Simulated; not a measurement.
# K16H16, r2SCAN: a self-consistent calculation at fixed positions

Program: an electronic-structure code (development build), plane waves with its own PAW datasets. The cell is a crystal's, with a point defect. It was generated, and needn't be a real material.

## Input

Lengths are in Å, energies in eV and positions fractional. Keys for the starting density, mixing and convergence are left out.

```yaml
crystal:
  lattice:
    - [-2.986386, 5.82753, 2.953387]
    - [5.784443, -5.846482, 11.663121]
    - [5.648321, 5.674316, -0.018022]
  atoms:
    - { symbol: K, position: [0.991666, 0.999856, 0.993201] }
    - { symbol: K, position: [0.984344, 0.00553, 0.504583] }
    - { symbol: K, position: [0.007203, 0.253265, 0.234342] }
    - { symbol: K, position: [0.982009, 0.253105, 0.755137] }
    - { symbol: H, position: [0.998851, 0.497392, 0.515988] }
    - { symbol: K, position: [0.004683, 0.499323, 0.998401] }
    - { symbol: K, position: [0.010405, 0.742727, 0.735909] }
    - { symbol: K, position: [0.004401, 0.74317, 0.237467] }
    - { symbol: K, position: [0.499152, 0.627852, 0.626056] }
    - { symbol: K, position: [0.485422, 0.617259, 0.108619] }
    - { symbol: K, position: [0.501194, 0.876975, 0.873806] }
    - { symbol: K, position: [0.518629, 0.873443, 0.359667] }
    - { symbol: K, position: [0.496376, 0.125718, 0.135106] }
    - { symbol: K, position: [0.512919, 0.127664, 0.614706] }
    - { symbol: K, position: [0.477522, 0.38225, 0.38046] }
    - { symbol: K, position: [0.50755, 0.37748, 0.874068] }
    - { symbol: H, position: [0.254311, 0.442193, 0.695585] }
    - { symbol: H, position: [0.249787, 0.431261, 0.185946] }
    - { symbol: H, position: [0.255907, 0.690562, 0.931458] }
    - { symbol: H, position: [0.234296, 0.685248, 0.442691] }
    - { symbol: H, position: [0.257811, 0.933721, 0.188623] }
    - { symbol: H, position: [0.23547, 0.931776, 0.692994] }
    - { symbol: H, position: [0.25363, 0.18907, 0.425238] }
    - { symbol: H, position: [0.230165, 0.184306, 0.944023] }
    - { symbol: H, position: [0.73774, 0.808597, 0.062852] }
    - { symbol: H, position: [0.756598, 0.812162, 0.562577] }
    - { symbol: H, position: [0.771849, 0.060474, 0.310991] }
    - { symbol: H, position: [0.753494, 0.06243, 0.807943] }
    - { symbol: H, position: [0.769277, 0.313268, 0.556042] }
    - { symbol: K, position: [0.745519, 0.300624, 0.0649] }
    - { symbol: H, position: [0.751352, 0.56519, 0.822239] }
    - { symbol: H, position: [0.733387, 0.563713, 0.324408] }
kpoints:
  mp_grid: { grid: [3, 2, 3], shift: [0.5, 0.0, 0.0] }
magnetization:
  spin_polarized: false
scf:
  occupations: { method: methfessel_paxton, width: 0.0965 }
  lower_state_search: "off"
hamiltonian:
  pseudopotentials: { kind: paw }
  xc: r2scan
basis:
  ecutwfc: 500
```

## Result

- Free energy: -24933.7750 eV per cell, -779.1805 eV per atom (its zero depends on the PAW datasets)
- Energy extrapolated to zero smearing: -24933.7755 eV per cell
- Valence electrons: 160
- k-points at the start of the run: 10
- Spin: not polarised

Electrons near each atom are the smooth valence density's integral over a sphere (radii in Å: K 1.40, H 0.66). The spheres may overlap, only waves up to 11 Å⁻¹ are summed, and the values aren't ionic charges.

| Atom | Electrons |
|---|---|
| K 1 | 7.82 |
| K 2 | 7.82 |
| K 3 | 7.86 |
| K 4 | 7.85 |
| H 5 | 0.48 |
| K 6 | 7.83 |
| K 7 | 7.82 |
| K 8 | 7.81 |
| K 9 | 7.82 |
| K 10 | 7.82 |
| K 11 | 7.82 |
| K 12 | 7.82 |
| K 13 | 7.85 |
| K 14 | 7.82 |
| K 15 | 7.83 |
| K 16 | 7.84 |
| H 17 | 0.58 |
| H 18 | 0.59 |
| H 19 | 0.61 |
| H 20 | 0.59 |
| H 21 | 0.60 |
| H 22 | 0.59 |
| H 23 | 0.60 |
| H 24 | 0.59 |
| H 25 | 0.60 |
| H 26 | 0.60 |
| H 27 | 0.60 |
| H 28 | 0.60 |
| H 29 | 0.57 |
| K 30 | 7.91 |
| H 31 | 0.59 |
| H 32 | 0.58 |

Long-wave Fourier components of the smooth valence density, as its integral over the cell times exp(-iG·r), in electrons:

| h k l | d, Å | Re | Im |
|---|---|---|---|
| 0 1 0 | 14.063 | 3.36 | -7.11 |
| 0 0 1 | 7.678 | 14.0 | -2.24 |
| 0 2 0 | 7.032 | -10.9 | 2.63 |
| 0 1 1 | 6.862 | -11.8 | -5.53 |
| 1 0 0 | 6.794 | -6.38 | 7.04 |
| 0 1 -1 | 6.622 | -5.51 | -5.59 |
| 1 -1 0 | 6.571 | -0.54 | 1.90 |
| 1 0 1 | 6.003 | 6.77 | 5.55 |
| 1 -1 1 | 5.770 | -12.0 | -0.47 |
| 1 1 0 | 5.747 | 12.8 | 1.07 |
| 1 -2 0 | 5.363 | -3.29 | -2.69 |
| 1 1 1 | 5.301 | 0.81 | -2.77 |
| 0 2 1 | 5.298 | 3.08 | 6.09 |
| 0 2 -1 | 5.080 | -0.12 | 2.12 |

This state isn't known to be the ground state.
